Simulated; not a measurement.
# ZrBi3, PBE: a self-consistent calculation at fixed positions

Program: an electronic-structure code (development build), plane waves with its own PAW datasets. The cell is a known structure type with other elements put in, then strained and with its atoms displaced. It was generated, and needn't be a real material.

## Input

Lengths are in Å, energies in eV and positions fractional. Keys for the starting density, mixing and convergence are left out.

```yaml
crystal:
  lattice:
    - [4.650271, -0.017069, 0.067917]
    - [-0.017069, 4.480303, -0.048173]
    - [0.067917, -0.048173, 4.638664]
  atoms:
    - { symbol: Zr, position: [0.988507, 0.983254, 0.02106] }
    - { symbol: Bi, position: [0.96296, 0.412098, 0.55193] }
    - { symbol: Bi, position: [0.474767, 0.991815, 0.510031] }
    - { symbol: Bi, position: [0.435335, 0.487964, 0.992655] }
kpoints:
  mp_grid: { grid: [4, 4, 4], shift: [0.5, 0.0, 0.0] }
magnetization:
  spin_polarized: false
scf:
  occupations: { method: fermi_dirac }
  lower_state_search: "off"
hamiltonian:
  pseudopotentials: { kind: paw }
  xc: pbe
basis:
  ecutwfc: 420
```

## Result

- Free energy: -41371.7801 eV per cell, -10342.9450 eV per atom (its zero depends on the PAW datasets)
- Energy extrapolated to zero smearing: -41371.7302 eV per cell
- Valence electrons: 57
- k-points at the start of the run: 32
- Spin: not polarised

Electrons near each atom are the smooth valence density's integral over a sphere (radii in Å: Zr 1.40, Bi 1.40). The spheres may overlap, only waves up to 11 Å⁻¹ are summed, and the values aren't ionic charges.

| Atom | Electrons |
|---|---|
| Zr 1 | 10.05 |
| Bi 2 | 13.06 |
| Bi 3 | 13.01 |
| Bi 4 | 13.02 |

Long-wave Fourier components of the smooth valence density, as its integral over the cell times exp(-iG·r), in electrons:

| h k l | d, Å | Re | Im |
|---|---|---|---|
| 1 0 0 | 4.649 | -1.78 | -3.01 |
| 0 0 1 | 4.636 | -1.99 | 3.65 |
| 0 1 0 | 4.479 | -0.90 | -5.14 |
| 1 0 1 | 3.332 | -1.35 | -2.61 |
| 0 1 -1 | 3.256 | -5.40 | 6.83 |
| 1 -1 0 | 3.237 | -2.15 | 4.32 |
| 1 0 -1 | 3.236 | -0.66 | -4.45 |
| 1 1 0 | 3.214 | -0.51 | -2.81 |
| 0 1 1 | 3.188 | -2.30 | 0.77 |
| 1 -1 1 | 2.699 | 24.1 | -2.16 |
| 1 1 1 | 2.648 | 23.8 | 7.63 |
| 1 1 -1 | 2.635 | 20.4 | 12.2 |
| 1 -1 -1 | 2.611 | 24.6 | 3.53 |
| 2 0 0 | 2.324 | 18.4 | 8.97 |

This state isn't known to be the ground state.
